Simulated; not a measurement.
# Mn2Ti2F10, a composed functional: a self-consistent calculation at fixed positions

Program: an electronic-structure code (development build), plane waves with its own PAW datasets. The cell is a known structure type with other elements put in, at an estimated volume. It was generated, and needn't be a real material.

## Input

Lengths are in Å, energies in eV and positions fractional. Keys for the starting density, mixing and convergence are left out.

```yaml
crystal:
  lattice:
    - [4.3122886, 3.1596326, 0.0]
    - [4.3122886, -3.1596326, 0.0]
    - [3.18720609, 0.0, -6.69414212]
  atoms:
    - { symbol: Mn, position: [0.5333, 0.4667, 0.75] }
    - { symbol: Mn, position: [0.4667, 0.5333, 0.25] }
    - { symbol: Ti, position: [0.0, 0.0, 0.0] }
    - { symbol: Ti, position: [0.0, 0.0, 0.5] }
    - { symbol: F, position: [0.9203, 0.0797, 0.75] }
    - { symbol: F, position: [0.0797, 0.9203, 0.25] }
    - { symbol: F, position: [0.718, 0.313, 0.0334] }
    - { symbol: F, position: [0.687, 0.282, 0.4666] }
    - { symbol: F, position: [0.282, 0.687, 0.9666] }
    - { symbol: F, position: [0.313, 0.718, 0.5334] }
    - { symbol: F, position: [0.7273, 0.7933, 0.1235] }
    - { symbol: F, position: [0.2067, 0.2727, 0.3765] }
    - { symbol: F, position: [0.2727, 0.2067, 0.8765] }
    - { symbol: F, position: [0.7933, 0.7273, 0.6235] }
kpoints:
  mp_grid: { grid: [4, 4, 3], shift: [0.0, 0.0, 0.5] }
magnetization:
  spin_polarized: false
scf:
  occupations: { method: methfessel_paxton, width: 0.0673 }
  lower_state_search: "off"
hamiltonian:
  pseudopotentials: { kind: paw }
  xc: { exchange: r2scan, correlation: pbesol }
basis:
  ecutwfc: 500
```

## Result

- Free energy: -20953.3361 eV per cell, -1496.6669 eV per atom (its zero depends on the PAW datasets)
- Energy extrapolated to zero smearing: -20953.3396 eV per cell
- Valence electrons: 124
- k-points at the start of the run: 17
- Spin: not polarised

Electrons near each atom are the smooth valence density's integral over a sphere (radii in Å: Mn 1.40, Ti 1.40, F 0.96). The spheres may overlap, only waves up to 11 Å⁻¹ are summed, and the values aren't ionic charges.

| Atom | Electrons |
|---|---|
| Mn 1 | 14.17 |
| Mn 2 | 14.17 |
| Ti 3 | 12.09 |
| Ti 4 | 12.09 |
| F 5 | 6.84 |
| F 6 | 6.84 |
| F 7 | 6.78 |
| F 8 | 6.78 |
| F 9 | 6.78 |
| F 10 | 6.78 |
| F 11 | 6.79 |
| F 12 | 6.79 |
| F 13 | 6.79 |
| F 14 | 6.79 |

Long-wave Fourier components of the smooth valence density, as its integral over the cell times exp(-iG·r), in electrons:

| h k l | d, Å | Re | Im |
|---|---|---|---|
| 0 1 0 | 4.907 | -0.81 | 0.00 |
| 1 0 0 | 4.907 | -0.81 | 0.00 |
| 0 1 1 | 4.595 | 7.36 | 0.00 |
| 1 0 1 | 4.595 | -7.36 | 0.00 |
| 1 1 0 | 3.893 | 51.9 | 0.00 |
| 0 1 -1 | 3.528 | -4.05 | 0.00 |
| 1 0 -1 | 3.528 | 4.05 | 0.00 |
| 1 1 2 | 3.347 | 3.31 | 0.00 |
| 0 0 2 | 3.347 | 3.41 | 0.00 |
| 0 1 2 | 3.197 | 42.5 | 0.00 |
| 1 0 2 | 3.197 | 42.5 | 0.00 |
| 1 -1 0 | 3.160 | 42.4 | 0.00 |
| 1 -1 1 | 2.857 | 2.66 | 0.00 |
| 1 -1 -1 | 2.857 | -2.66 | 0.00 |

This state isn't known to be the ground state.
